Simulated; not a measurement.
# Na2S4Cr2, r2SCAN +U: a self-consistent calculation at fixed positions

Program: an electronic-structure code (development build), plane waves with its own PAW datasets. The cell matches entry 1538537 of the Crystallography Open Database, at 0.987 times its volume per atom.

## Input

Lengths are in Å, energies in eV and positions fractional. Keys for the starting density, mixing and convergence are left out.

```yaml
crystal:
  lattice:
    - [1.75914797, 1.01564662, 6.46780072]
    - [-3.51829595, 2.03129324, 12.93560144]
    - [0.0, -2.03129324, 6.46780072]
  atoms:
    - { symbol: Na, position: [0.5, 0.25, 0.5], spin: 0.0 }
    - { symbol: Na, position: [0.5, 0.75, 0.5], spin: 0.0 }
    - { symbol: S, position: [0.263, 0.1315, 0.263], spin: 0.0 }
    - { symbol: S, position: [0.263, 0.6315, 0.263], spin: 0.0 }
    - { symbol: S, position: [0.737, 0.3685, 0.737], spin: 0.0 }
    - { symbol: S, position: [0.737, 0.8685, 0.737], spin: 0.0 }
    - { symbol: Cr, position: [0.0, 0.0, 0.0], spin: 3.0 }
    - { symbol: Cr, position: [0.0, 0.5, 0.0], spin: 3.0 }
kpoints:
  mp_grid: { grid: [6, 3, 6], shift: [0.0, 0.0, 0.0] }
magnetization:
  spin_polarized: true
scf:
  occupations: { method: fermi_dirac, width: 0.0879 }
hamiltonian:
  pseudopotentials: { kind: paw }
  xc: r2scan
  hubbard:
    projectors: atomic
    sites: [{ species: Cr, l: d, u: 6.54, j: 0.85 }]
basis:
  ecutwfc: 500
```

## Result

- Free energy: -13369.0027 eV per cell, -1671.1253 eV per atom (its zero depends on the PAW datasets)
- Energy extrapolated to zero smearing: -13369.0026 eV per cell
- Valence electrons: 70
- k-points at the start of the run: 34
- Spin: collinear
- Total spin moment of the cell: about 6.0 μB

Electrons near each atom are the smooth valence density's integral over a sphere (radii in Å: Na 1.40, S 1.32, Cr 1.40). The spheres may overlap, only waves up to 11 Å⁻¹ are summed, and the values aren't ionic charges. The spin moments are the program's own, from other spheres that don't overlap.

| Atom | Electrons | Spin moment, μB |
|---|---|---|
| Na 1 | 8.37 | -0.01 |
| Na 2 | 8.37 | -0.01 |
| S 3 | 5.47 | -0.20 |
| S 4 | 5.47 | -0.20 |
| S 5 | 5.47 | -0.20 |
| S 6 | 5.47 | -0.20 |
| Cr 7 | 13.27 | 3.12 |
| Cr 8 | 13.27 | 3.12 |

Long-wave Fourier components of the smooth valence density, as its integral over the cell times exp(-iG·r), in electrons:

| h k l | d, Å | Re | Im |
|---|---|---|---|
| 1 2 1 | 6.468 | 13.7 | 0.00 |
| 2 4 2 | 3.234 | 22.5 | 0.00 |
| 0 0 1 | 3.010 | 4.52 | 0.00 |
| 1 0 0 | 3.010 | 4.52 | 0.00 |
| 0 2 0 | 3.010 | 4.52 | 0.00 |
| 1 2 0 | 2.907 | 21.4 | 0.00 |
| 0 2 1 | 2.907 | 21.4 | 0.00 |
| 1 0 1 | 2.907 | 21.4 | 0.00 |
| 1 2 2 | 2.580 | 36.7 | 0.00 |
| 2 2 1 | 2.580 | 36.7 | 0.00 |
| 1 4 1 | 2.580 | 36.7 | 0.00 |
| 2 4 1 | 2.397 | 1.28 | 0.00 |
| 1 4 2 | 2.397 | 1.28 | 0.00 |
| 2 2 2 | 2.397 | 1.28 | 0.00 |

This state isn't known to be the ground state.
